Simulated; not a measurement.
# Re4Pb2O4, a composed functional: a self-consistent calculation at fixed positions

Program: an electronic-structure code (development build), plane waves with its own PAW datasets. The cell is a known structure type with other elements put in, then strained and with its atoms displaced. It was generated, and needn't be a real material.

## Input

Lengths are in Å, energies in eV and positions fractional. Keys for the starting density, mixing and convergence are left out.

```yaml
crystal:
  lattice:
    - [4.084849, 4.101036, -0.0408]
    - [4.271346, -4.286028, 0.06169]
    - [4.127879, -0.03691, -4.40885]
  atoms:
    - { symbol: Re, position: [0.996136, 0.994809, 0.018245] }
    - { symbol: Re, position: [0.996657, 0.011684, 0.493738] }
    - { symbol: Pb, position: [0.379675, 0.649814, 0.744184] }
    - { symbol: Pb, position: [0.625396, 0.380105, 0.221183] }
    - { symbol: O, position: [0.335504, 0.960843, 0.824057] }
    - { symbol: O, position: [0.029072, 0.667669, 0.701181] }
    - { symbol: O, position: [0.590071, 0.984105, 0.255588] }
    - { symbol: O, position: [0.989138, 0.316177, 0.306347] }
    - { symbol: Re, position: [0.519342, 0.997304, 0.990551] }
    - { symbol: Re, position: [0.988941, 0.496978, 0.543748] }
kpoints:
  mp_grid: { grid: [2, 2, 3], shift: [0, 0, 0] }
magnetization:
  spin_polarized: false
scf:
  occupations: { method: fermi_dirac }
hamiltonian:
  pseudopotentials: { kind: paw }
  xc:
    exchange: hjs_pbesol
    correlation: pbesol
    exx: { coeff: 0.29, omega: 0.163 }
total_charge: 2
basis:
  ecutwfc: 420
```

## Result

The hybrid ran on the mesh above. Its free energy and density were then corrected to a 4×4×4 mesh, by adding the change that a PBEsol run showed between the two meshes.

- Free energy: -68986.2235 eV per cell, -6898.6224 eV per atom (its zero depends on the PAW datasets)
- Valence electrons: 110
- k-points at the start of the run: 8
- Spin: not polarised

Electrons near each atom are the smooth valence density's integral over a sphere (radii in Å: Re 1.40, Pb 1.40, O 0.95). The spheres may overlap, only waves up to 11 Å⁻¹ are summed, and the values aren't ionic charges.

| Atom | Electrons |
|---|---|
| Re 1 | 13.70 |
| Re 2 | 14.38 |
| Pb 3 | 12.00 |
| Pb 4 | 11.80 |
| O 5 | 5.95 |
| O 6 | 5.96 |
| O 7 | 5.87 |
| O 8 | 5.94 |
| Re 9 | 14.01 |
| Re 10 | 13.66 |

Long-wave Fourier components of the smooth valence density, as its integral over the cell times exp(-iG·r), in electrons:

| h k l | d, Å | Re | Im |
|---|---|---|---|
| 0 1 0 | 5.056 | 15.0 | 2.39 |
| 0 1 1 | 4.930 | 0.08 | -3.23 |
| 1 0 1 | 4.859 | -5.70 | 2.67 |
| 1 0 0 | 4.825 | 11.3 | 0.73 |
| 0 0 1 | 4.418 | 0.61 | 1.71 |
| 1 -1 0 | 4.189 | -13.8 | 2.09 |
| 1 1 1 | 4.175 | 0.95 | -0.74 |
| 1 -1 1 | 3.078 | -2.76 | -8.08 |
| 1 1 0 | 3.054 | 7.04 | -3.63 |
| 0 2 1 | 3.025 | 23.5 | 2.81 |
| 1 1 2 | 3.015 | 0.86 | -0.22 |
| 1 -1 -1 | 3.004 | 2.78 | 2.48 |
| 2 0 1 | 2.894 | -22.8 | -4.44 |
| 0 1 -1 | 2.677 | 32.6 | 3.31 |

This state isn't known to be the ground state.
